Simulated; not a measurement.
# SiF6N2, HSE06: a self-consistent calculation at fixed positions

Program: an electronic-structure code (development build), plane waves with its own PAW datasets. The cell is strained, with displaced atoms. It was generated, and needn't be a real material.

## Input

Lengths are in Å, energies in eV and positions fractional. Keys for the starting density, mixing and convergence are left out.

```yaml
crystal:
  lattice:
    - [5.628204, 0.074949, -0.00055]
    - [-2.749194, 4.8544, 0.08614]
    - [-0.000455, 0.082107, 4.749353]
  atoms:
    - { symbol: Si, position: [0.999326, 0.995267, 0.988662] }
    - { symbol: F, position: [0.154901, 0.871966, 0.216477] }
    - { symbol: F, position: [0.153445, 0.282694, 0.204646] }
    - { symbol: F, position: [0.744503, 0.859365, 0.199587] }
    - { symbol: F, position: [0.869029, 0.137773, 0.776797] }
    - { symbol: F, position: [0.269863, 0.137896, 0.797161] }
    - { symbol: F, position: [0.882272, 0.728859, 0.825426] }
    - { symbol: "N", position: [0.325455, 0.670342, 0.228631] }
    - { symbol: "N", position: [0.665634, 0.333705, 0.77629] }
kpoints:
  mp_grid: { grid: [2, 3, 3], shift: [0, 0, 0] }
magnetization:
  spin_polarized: false
scf:
  occupations: { method: fermi_dirac }
hamiltonian:
  pseudopotentials: { kind: paw }
  xc: hse06
basis:
  ecutwfc: 420
```

## Result

The hybrid ran on the mesh above. Its free energy and density were then corrected to a 4×4×4 mesh, by adding the change that a PBE run showed between the two meshes.

- Free energy: -6239.0392 eV per cell, -693.2266 eV per atom (its zero depends on the PAW datasets)
- Valence electrons: 56
- k-points at the start of the run: 10
- Spin: not polarised

Electrons near each atom are the smooth valence density's integral over a sphere (radii in Å: Si 1.40, F 0.96, N 1.02). The spheres may overlap, only waves up to 11 Å⁻¹ are summed, and the values aren't ionic charges.

| Atom | Electrons |
|---|---|
| Si 1 | 9.50 |
| F 2 | 6.77 |
| F 3 | 6.74 |
| F 4 | 6.85 |
| F 5 | 6.79 |
| F 6 | 6.83 |
| F 7 | 6.88 |
| N 8 | 3.98 |
| N 9 | 3.90 |

Long-wave Fourier components of the smooth valence density, as its integral over the cell times exp(-iG·r), in electrons:

| h k l | d, Å | Re | Im |
|---|---|---|---|
| 1 0 0 | 4.934 | 13.5 | -1.62 |
| 0 1 0 | 4.888 | 12.8 | 0.06 |
| 1 -1 0 | 4.822 | 13.0 | -1.15 |
| 0 0 1 | 4.747 | 14.1 | -0.33 |
| 0 1 1 | 3.466 | 15.7 | 1.61 |
| 1 0 1 | 3.450 | -6.87 | 1.21 |
| 1 -1 -1 | 3.413 | -4.86 | -0.91 |
| 1 0 -1 | 3.393 | 15.9 | -0.44 |
| 1 -1 1 | 3.353 | 15.5 | -1.85 |
| 0 1 -1 | 3.348 | -8.09 | 0.89 |
| 1 1 0 | 2.853 | -0.38 | 0.70 |
| 2 -1 0 | 2.813 | -0.04 | 0.31 |
| 1 -2 0 | 2.788 | -0.91 | 0.08 |
| 1 1 1 | 2.479 | -2.14 | 1.77 |

This state isn't known to be the ground state.
